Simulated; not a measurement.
# I2Li2O4H8, a composed functional: a self-consistent calculation at fixed positions

Program: an electronic-structure code (development build), plane waves with its own PAW datasets. The cell is strained, with displaced atoms. It was generated, and needn't be a real material.

## Input

Lengths are in Å, energies in eV and positions fractional. Keys for the starting density, mixing and convergence are left out.

```yaml
crystal:
  lattice:
    - [5.467888, 0.003086, -0.02244]
    - [2.681546, 6.385782, 0.040544]
    - [1.103303, 3.182024, 6.203029]
  atoms:
    - { symbol: I, position: [0.235675, 0.131414, 0.219444] }
    - { symbol: I, position: [0.740888, 0.853862, 0.766609] }
    - { symbol: Li, position: [0.289634, 0.400806, 0.493679] }
    - { symbol: Li, position: [0.687332, 0.607621, 0.490665] }
    - { symbol: O, position: [0.97386, 0.705662, 0.322337] }
    - { symbol: O, position: [0.996737, 0.287567, 0.696373] }
    - { symbol: O, position: [0.610628, 0.478995, 0.321992] }
    - { symbol: O, position: [0.389837, 0.530949, 0.700127] }
    - { symbol: H, position: [0.002419, 0.722771, 0.15479] }
    - { symbol: H, position: [0.015066, 0.2816, 0.837903] }
    - { symbol: H, position: [0.053111, 0.829962, 0.279636] }
    - { symbol: H, position: [0.938603, 0.173313, 0.717159] }
    - { symbol: H, position: [0.546186, 0.638247, 0.174994] }
    - { symbol: H, position: [0.417144, 0.374572, 0.82696] }
    - { symbol: H, position: [0.712466, 0.353262, 0.279149] }
    - { symbol: H, position: [0.256599, 0.633385, 0.736685] }
kpoints:
  mp_grid: { grid: [4, 3, 3], shift: [0.0, 0.5, 0.0] }
magnetization:
  spin_polarized: false
scf:
  occupations: { method: gaussian, width: 0.0218 }
  lower_state_search: "off"
hamiltonian:
  pseudopotentials: { kind: paw }
  xc: { exchange: r2scan, correlation: pbesol }
basis:
  ecutwfc: 500
```

## Result

- Free energy: -17902.4138 eV per cell, -1118.9009 eV per atom (its zero depends on the PAW datasets)
- Energy extrapolated to zero smearing: -17902.4138 eV per cell
- Valence electrons: 72
- k-points at the start of the run: 19
- Spin: not polarised

Electrons near each atom are the smooth valence density's integral over a sphere (radii in Å: I 1.40, Li 1.40, O 0.95, H 0.66). The spheres may overlap, only waves up to 11 Å⁻¹ are summed, and the values aren't ionic charges.

| Atom | Electrons |
|---|---|
| I 1 | 15.14 |
| I 2 | 15.13 |
| Li 3 | 2.91 |
| Li 4 | 3.22 |
| O 5 | 5.90 |
| O 6 | 6.09 |
| O 7 | 5.96 |
| O 8 | 6.09 |
| H 9 | 0.73 |
| H 10 | 0.97 |
| H 11 | 0.95 |
| H 12 | 1.23 |
| H 13 | 0.83 |
| H 14 | 0.99 |
| H 15 | 0.97 |
| H 16 | 1.23 |

Long-wave Fourier components of the smooth valence density, as its integral over the cell times exp(-iG·r), in electrons:

| h k l | d, Å | Re | Im |
|---|---|---|---|
| 0 0 1 | 6.182 | -8.16 | 0.59 |
| 0 1 1 | 5.687 | 0.03 | -2.36 |
| 0 1 0 | 5.658 | -0.66 | 1.27 |
| 1 0 0 | 5.036 | 2.75 | 0.78 |
| 1 1 0 | 4.702 | -13.7 | -3.03 |
| 1 1 1 | 4.585 | -16.6 | -1.85 |
| 1 0 -1 | 3.986 | 16.9 | -0.43 |
| 1 0 1 | 3.827 | -15.6 | -3.38 |
| 0 1 2 | 3.472 | -17.0 | -3.76 |
| 0 1 -1 | 3.452 | 17.7 | -0.41 |
| 1 2 1 | 3.345 | 2.76 | -1.23 |
| 1 -1 -1 | 3.277 | 29.3 | 1.26 |
| 1 1 -1 | 3.241 | 6.70 | -0.10 |
| 1 -1 0 | 3.226 | 24.6 | 1.00 |

This state isn't known to be the ground state.
